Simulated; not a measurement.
# F2, PBE: a self-consistent calculation at fixed positions

Program: an electronic-structure code (development build), plane waves with its own PAW datasets. The system is an isolated atom, molecule or cluster in a periodic box.

## Input

Lengths are in Å, energies in eV and positions fractional. Keys for the starting density, mixing and convergence are left out.

```yaml
crystal:
  lattice:
    - [8.190511, 0.0, 0.0]
    - [0.0, 9.544679, 0.0]
    - [0.0, 0.0, 9.884626]
  atoms:
    - { symbol: F, position: [0.207208, 0.785954, 0.882185] }
    - { symbol: F, position: [0.381638, 0.813003, 0.909887] }
kpoints:
  mp_grid: { grid: [1, 1, 1], shift: [0.0, 0.0, 0.0] }
magnetization:
  spin_polarized: false
scf:
  occupations: { method: fermi_dirac }
  lower_state_search: "off"
hamiltonian:
  pseudopotentials: { kind: paw }
  xc: pbe
basis:
  ecutwfc: 420
```

## Result

- Free energy: -1611.1247 eV per cell, -805.5624 eV per atom (its zero depends on the PAW datasets)
- Energy extrapolated to zero smearing: -1611.1247 eV per cell
- Valence electrons: 14
- k-points at the start of the run: 1
- Spin: not polarised

Electrons near each atom are the smooth valence density's integral over a sphere (radii in Å: F 0.96). The spheres may overlap, only waves up to 11 Å⁻¹ are summed, and the values aren't ionic charges.

| Atom | Electrons |
|---|---|
| F 1 | 6.50 |
| F 2 | 6.50 |

Long-wave Fourier components of the smooth valence density, as its integral over the cell times exp(-iG·r), in electrons:

| h k l | d, Å | Re | Im |
|---|---|---|---|
| 0 0 1 | 9.885 | 10.8 | 8.23 |
| 0 1 0 | 9.545 | 4.14 | 12.9 |
| 1 0 0 | 8.191 | -3.17 | -11.1 |
| 0 1 1 | 6.866 | -4.36 | 12.2 |
| 0 1 -1 | 6.866 | 10.8 | 7.52 |
| 1 0 1 | 6.307 | 3.86 | -9.83 |
| 1 0 -1 | 6.307 | -9.40 | -6.98 |
| 1 1 0 | 6.216 | 8.76 | -5.87 |
| 1 -1 0 | 6.216 | -11.7 | -0.37 |
| 1 1 1 | 5.262 | 9.55 | 0.60 |
| 1 1 -1 | 5.262 | 3.49 | -10.3 |
| 1 -1 1 | 5.262 | -8.38 | -6.85 |
| 1 -1 -1 | 5.262 | -9.58 | 6.86 |
| 0 0 2 | 4.942 | 3.21 | 11.9 |

This state isn't known to be the ground state.
